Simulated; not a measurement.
# Ba2Co2P2F2, r2SCAN +U with spin-orbit coupling: a self-consistent calculation at fixed positions

Program: an electronic-structure code (development build), plane waves with its own PAW datasets. The cell is a known structure type with other elements put in, at an estimated volume. It was generated, and needn't be a real material.

## Input

Lengths are in Å, energies in eV and positions fractional. Keys for the starting density, mixing and convergence are left out.

```yaml
crystal:
  lattice:
    - [4.10567, 0.0, 0.0]
    - [0.0, 4.10567, 0.0]
    - [0.0, 0.0, 9.336627]
  atoms:
    - { symbol: Ba, position: [0.25, 0.25, 0.33343] }
    - { symbol: Ba, position: [0.75, 0.75, 0.66657] }
    - { symbol: Co, position: [0.25, 0.75, 0.0], spin: 3, spin_axis: [0.0, 0.0, 1.0] }
    - { symbol: Co, position: [0.75, 0.25, 0.0], spin: -3, spin_axis: [0.0, 0.0, 1.0] }
    - { symbol: P, position: [0.75, 0.75, 0.1444] }
    - { symbol: P, position: [0.25, 0.25, 0.8556] }
    - { symbol: F, position: [0.25, 0.75, 0.5] }
    - { symbol: F, position: [0.75, 0.25, 0.5] }
kpoints:
  mp_grid: { grid: [5, 5, 2], shift: [0.5, 0.5, 0.5] }
magnetization:
  noncollinear: true
  spin_orbit: true
scf:
  occupations: { method: fermi_dirac }
hamiltonian:
  pseudopotentials: { kind: paw_fr }
  xc: r2scan
  hubbard:
    projectors: all-electron-ortho-atomic
    sites: [{ species: Co, l: d, u_eff: 6.48 }]
basis:
  ecutwfc: 500
```

## Result

- Free energy: -25305.7201 eV per cell, -3163.2150 eV per atom (its zero depends on the PAW datasets)
- Energy extrapolated to zero smearing: -25305.7201 eV per cell
- Valence electrons: 78
- k-points at the start of the run: 9
- Spin: spinor wavefunctions
- Total spin moment of the cell: about (0.0, 0.0, 0.0) μB

Electrons near each atom are the smooth valence density's integral over a sphere (radii in Å: Ba 1.40, Co 1.39, P 1.39, F 0.96). The spheres may overlap, only waves up to 11 Å⁻¹ are summed, and the values aren't ionic charges. The spin moments are the program's own, under a smooth weight round each atom that overlaps its neighbours', so an atom can show some of a neighbour's spin and they needn't add up to the total.

| Atom | Electrons | Spin moment (x, y, z), μB |
|---|---|---|
| Ba 1 | 7.42 | 0.00, 0.00, 0.00 |
| Ba 2 | 7.42 | 0.00, 0.00, 0.00 |
| Co 3 | 16.23 | 0.00, 0.00, 2.55 |
| Co 4 | 16.23 | 0.00, 0.00, -2.55 |
| P 5 | 4.70 | 0.00, 0.00, 0.00 |
| P 6 | 4.70 | 0.00, 0.00, 0.00 |
| F 7 | 6.76 | 0.00, 0.00, 0.00 |
| F 8 | 6.76 | 0.00, 0.00, 0.00 |

Eigenvalues of the Hubbard occupation matrices (spin and orbital together):

- Co 3 3d: 0.09 0.10 0.12 0.99 0.99 0.99 0.99 0.99 1.00 1.00
- Co 4 3d: 0.09 0.10 0.12 0.99 0.99 0.99 0.99 0.99 1.00 1.00

Long-wave Fourier components of the smooth valence density, as its integral over the cell times exp(-iG·r), in electrons:

| h k l | d, Å | Re | Im |
|---|---|---|---|
| 0 0 1 | 9.337 | 15.8 | 0.00 |
| 0 0 2 | 4.668 | 34.4 | 0.00 |
| 0 1 1 | 3.758 | -3.97 | 0.00 |
| 0 1 -1 | 3.758 | 3.97 | 0.00 |
| 1 0 1 | 3.758 | -3.97 | 0.00 |
| 1 0 -1 | 3.758 | 3.97 | 0.00 |
| 0 0 3 | 3.112 | 17.7 | 0.00 |
| 0 1 2 | 3.083 | 10.1 | 0.00 |
| 0 1 -2 | 3.083 | -10.1 | 0.00 |
| 1 0 2 | 3.083 | 10.1 | 0.00 |
| 1 0 -2 | 3.083 | -10.1 | 0.00 |
| 1 1 0 | 2.903 | 25.5 | 0.00 |
| 1 -1 0 | 2.903 | -25.5 | 0.00 |
| 1 1 1 | 2.772 | 14.4 | 0.00 |

This state isn't known to be the ground state.
